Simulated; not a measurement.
# Dy4Pb2Pd4, a composed functional: a self-consistent calculation at fixed positions

Program: an electronic-structure code (development build), plane waves with its own PAW datasets. The cell is disordered. It was generated, and needn't be a real material.

## Input

Lengths are in Å, energies in eV and positions fractional. Keys for the starting density, mixing and convergence are left out.

```yaml
crystal:
  lattice:
    - [7.40108, 0.035441, 0.953442]
    - [-0.743588, 5.413414, 0.270971]
    - [-0.02888, 0.635901, 5.985903]
  atoms:
    - { symbol: Dy, position: [0.33021, 0.724032, 0.737935] }
    - { symbol: Dy, position: [0.619415, 0.826998, 0.243863] }
    - { symbol: Dy, position: [0.567632, 0.268983, 0.534653] }
    - { symbol: Dy, position: [0.939112, 0.7662, 0.559819] }
    - { symbol: Pb, position: [0.927186, 0.596884, 0.048833] }
    - { symbol: Pb, position: [0.086142, 0.05315, 0.091912] }
    - { symbol: Pd, position: [0.965718, 0.29371, 0.416538] }
    - { symbol: Pd, position: [0.234248, 0.649357, 0.234316] }
    - { symbol: Pd, position: [0.834833, 0.207809, 0.849589] }
    - { symbol: Pd, position: [0.440476, 0.222203, 0.020645] }
kpoints:
  mp_grid: { grid: [3, 4, 3], shift: [0.5, 0.0, 0.0] }
magnetization:
  spin_polarized: false
scf:
  occupations: { method: fermi_dirac }
  lower_state_search: "off"
hamiltonian:
  pseudopotentials: { kind: paw }
  xc: { exchange: { rpw86: 0.38, b88: 0.62 }, correlation: pbe }
basis:
  ecutwfc: 420
```

## Result

- Free energy: -94518.6036 eV per cell, -9451.8604 eV per atom (its zero depends on the PAW datasets)
- Energy extrapolated to zero smearing: -94517.0757 eV per cell
- Valence electrons: 180
- k-points at the start of the run: 19
- Spin: not polarised

Electrons near each atom are the smooth valence density's integral over a sphere (radii in Å: Dy 1.40, Pb 1.40, Pd 1.40). The spheres may overlap, only waves up to 11 Å⁻¹ are summed, and the values aren't ionic charges.

| Atom | Electrons |
|---|---|
| Dy 1 | 17.91 |
| Dy 2 | 18.01 |
| Dy 3 | 17.96 |
| Dy 4 | 18.04 |
| Pb 5 | 12.42 |
| Pb 6 | 12.35 |
| Pd 7 | 17.51 |
| Pd 8 | 17.42 |
| Pd 9 | 17.37 |
| Pd 10 | 17.22 |

Long-wave Fourier components of the smooth valence density, as its integral over the cell times exp(-iG·r), in electrons:

| h k l | d, Å | Re | Im |
|---|---|---|---|
| 1 0 0 | 7.327 | 10.9 | 5.14 |
| 0 0 1 | 5.885 | 0.15 | -12.8 |
| 0 1 0 | 5.348 | -0.47 | 1.39 |
| 1 0 1 | 4.951 | -9.42 | -15.4 |
| 1 -1 0 | 4.654 | -27.8 | 1.36 |
| 0 1 1 | 4.348 | 18.5 | -5.42 |
| 1 0 -1 | 4.295 | -0.38 | -10.3 |
| 1 1 0 | 4.048 | 16.1 | 15.0 |
| 1 -1 -1 | 3.758 | -8.79 | 9.29 |
| 1 1 1 | 3.721 | -11.1 | 21.2 |
| 2 0 0 | 3.663 | 25.2 | 19.9 |
| 0 1 -1 | 3.657 | -1.93 | -6.92 |
| 1 -1 1 | 3.552 | 15.8 | -11.1 |
| 2 0 1 | 3.334 | -50.5 | 4.39 |

This state isn't known to be the ground state.
